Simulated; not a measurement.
# NbF6Li2S, PBE: a self-consistent calculation at fixed positions

Program: an electronic-structure code (development build), plane waves with its own PAW datasets. The cell is a crystal's, with a point defect. It was generated, and needn't be a real material.

## Input

Lengths are in Å, energies in eV and positions fractional. Keys for the starting density, mixing and convergence are left out.

```yaml
crystal:
  lattice:
    - [2.666267, 4.588215, 0.088146]
    - [-2.603957, 4.552241, 0.041138]
    - [0.043729, 0.069436, 4.7805]
  atoms:
    - { symbol: Nb, position: [0.99273, 0.000888, 0.985991] }
    - { symbol: F, position: [0.327331, 0.667269, 0.257806] }
    - { symbol: F, position: [0.994008, 0.325181, 0.257068] }
    - { symbol: F, position: [0.669811, 0.009141, 0.246786] }
    - { symbol: F, position: [0.991863, 0.675687, 0.752963] }
    - { symbol: F, position: [0.657835, 0.317837, 0.737086] }
    - { symbol: F, position: [0.329772, 0.992843, 0.746624] }
    - { symbol: Li, position: [0.315034, 0.336486, 0.511272] }
    - { symbol: Li, position: [0.648889, 0.684094, 0.514818] }
    - { symbol: S, position: [0.776853, 0.663779, 0.956936] }
kpoints:
  mp_grid: { grid: [4, 4, 4], shift: [0.5, 0.5, 0.5] }
magnetization:
  spin_polarized: false
scf:
  occupations: { method: gaussian, width: 0.0576 }
  lower_state_search: "off"
hamiltonian:
  pseudopotentials: { kind: paw }
  xc: pbe
total_charge: -1
basis:
  ecutwfc: 420
```

## Result

- Free energy: -10705.7325 eV per cell, -1070.5733 eV per atom (its zero depends on the PAW datasets)
- Energy extrapolated to zero smearing: -10705.7297 eV per cell
- Valence electrons: 68
- k-points at the start of the run: 32
- Spin: not polarised

Electrons near each atom are the smooth valence density's integral over a sphere (radii in Å: Nb 1.40, F 0.96, Li 1.40, S 1.32). The spheres may overlap, only waves up to 11 Å⁻¹ are summed, and the values aren't ionic charges.

| Atom | Electrons |
|---|---|
| Nb 1 | 11.64 |
| F 2 | 6.71 |
| F 3 | 6.76 |
| F 4 | 6.79 |
| F 5 | 7.03 |
| F 6 | 6.75 |
| F 7 | 6.76 |
| Li 8 | 3.04 |
| Li 9 | 3.32 |
| S 10 | 6.80 |

Long-wave Fourier components of the smooth valence density, as its integral over the cell times exp(-iG·r), in electrons:

| h k l | d, Å | Re | Im |
|---|---|---|---|
| 0 0 1 | 4.779 | 8.28 | 2.20 |
| 1 0 0 | 4.591 | 7.86 | 4.68 |
| 1 1 0 | 4.569 | 4.41 | -0.45 |
| 0 1 0 | 4.539 | 6.40 | 3.12 |
| 1 0 1 | 3.361 | 9.40 | 3.56 |
| 1 1 1 | 3.350 | 6.05 | -0.90 |
| 0 1 -1 | 3.293 | 9.28 | 2.18 |
| 0 1 1 | 3.289 | 6.78 | 3.56 |
| 1 0 -1 | 3.262 | 10.8 | 3.60 |
| 1 1 -1 | 3.256 | 5.93 | 0.56 |
| 2 1 0 | 2.652 | -6.47 | -2.34 |
| 1 -1 0 | 2.635 | -4.51 | -0.54 |
| 1 2 0 | 2.622 | -3.20 | -1.70 |
| 0 0 2 | 2.389 | -18.5 | 1.21 |

This state isn't known to be the ground state.
